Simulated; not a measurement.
# Sn3LaRu2, a composed functional: a self-consistent calculation at fixed positions

Program: an electronic-structure code (development build), plane waves with its own PAW datasets. The cell is a known structure type with other elements put in, then strained and with its atoms displaced. It was generated, and needn't be a real material.

## Input

Lengths are in Å, energies in eV and positions fractional. Keys for the starting density, mixing and convergence are left out.

```yaml
crystal:
  lattice:
    - [5.7096, -0.001376, -0.016595]
    - [-2.855991, 4.90017, 0.024733]
    - [-0.013035, 0.014906, 4.440176]
  atoms:
    - { symbol: Sn, position: [0.507667, 0.989505, 0.497385] }
    - { symbol: Sn, position: [0.50575, 0.505136, 0.516162] }
    - { symbol: Sn, position: [0.985685, 0.472645, 0.517538] }
    - { symbol: La, position: [0.984423, 0.975668, 0.006097] }
    - { symbol: Ru, position: [0.332756, 0.698258, 0.014988] }
    - { symbol: Ru, position: [0.67466, 0.347954, 0.995569] }
kpoints:
  mp_grid: { grid: [4, 4, 4], shift: [0.5, 0.0, 0.5] }
magnetization:
  spin_polarized: false
scf:
  occupations: { method: fermi_dirac }
  lower_state_search: "off"
hamiltonian:
  pseudopotentials: { kind: paw }
  xc: { exchange: r2scan, correlation: pbe }
basis:
  ecutwfc: 500
```

## Result

- Free energy: -36159.8255 eV per cell, -6026.6376 eV per atom (its zero depends on the PAW datasets)
- Energy extrapolated to zero smearing: -36159.7584 eV per cell
- Valence electrons: 85
- k-points at the start of the run: 32
- Spin: not polarised

Electrons near each atom are the smooth valence density's integral over a sphere (radii in Å: Sn 1.40, La 1.40, Ru 1.40). The spheres may overlap, only waves up to 11 Å⁻¹ are summed, and the values aren't ionic charges.

| Atom | Electrons |
|---|---|
| Sn 1 | 12.57 |
| Sn 2 | 12.50 |
| Sn 3 | 12.53 |
| La 4 | 8.23 |
| Ru 5 | 15.22 |
| Ru 6 | 15.24 |

Long-wave Fourier components of the smooth valence density, as its integral over the cell times exp(-iG·r), in electrons:

| h k l | d, Å | Re | Im |
|---|---|---|---|
| 1 -1 0 | 4.934 | -18.7 | -0.09 |
| 1 0 0 | 4.932 | -16.6 | 2.96 |
| 0 1 0 | 4.899 | -15.7 | 2.03 |
| 0 0 1 | 4.440 | 0.31 | 0.98 |
| 1 -1 -1 | 3.314 | 0.51 | -3.90 |
| 1 0 -1 | 3.303 | 4.66 | -1.20 |
| 0 1 1 | 3.301 | 5.11 | 0.70 |
| 1 0 1 | 3.297 | 2.16 | -0.40 |
| 1 -1 1 | 3.287 | 2.38 | -3.04 |
| 0 1 -1 | 3.279 | 2.32 | 4.72 |
| 2 -1 0 | 2.855 | 13.9 | 0.98 |
| 1 -2 0 | 2.836 | 13.1 | 3.37 |
| 1 1 0 | 2.835 | 14.0 | -4.94 |
| 2 -2 0 | 2.467 | 17.2 | -4.28 |

This state isn't known to be the ground state.
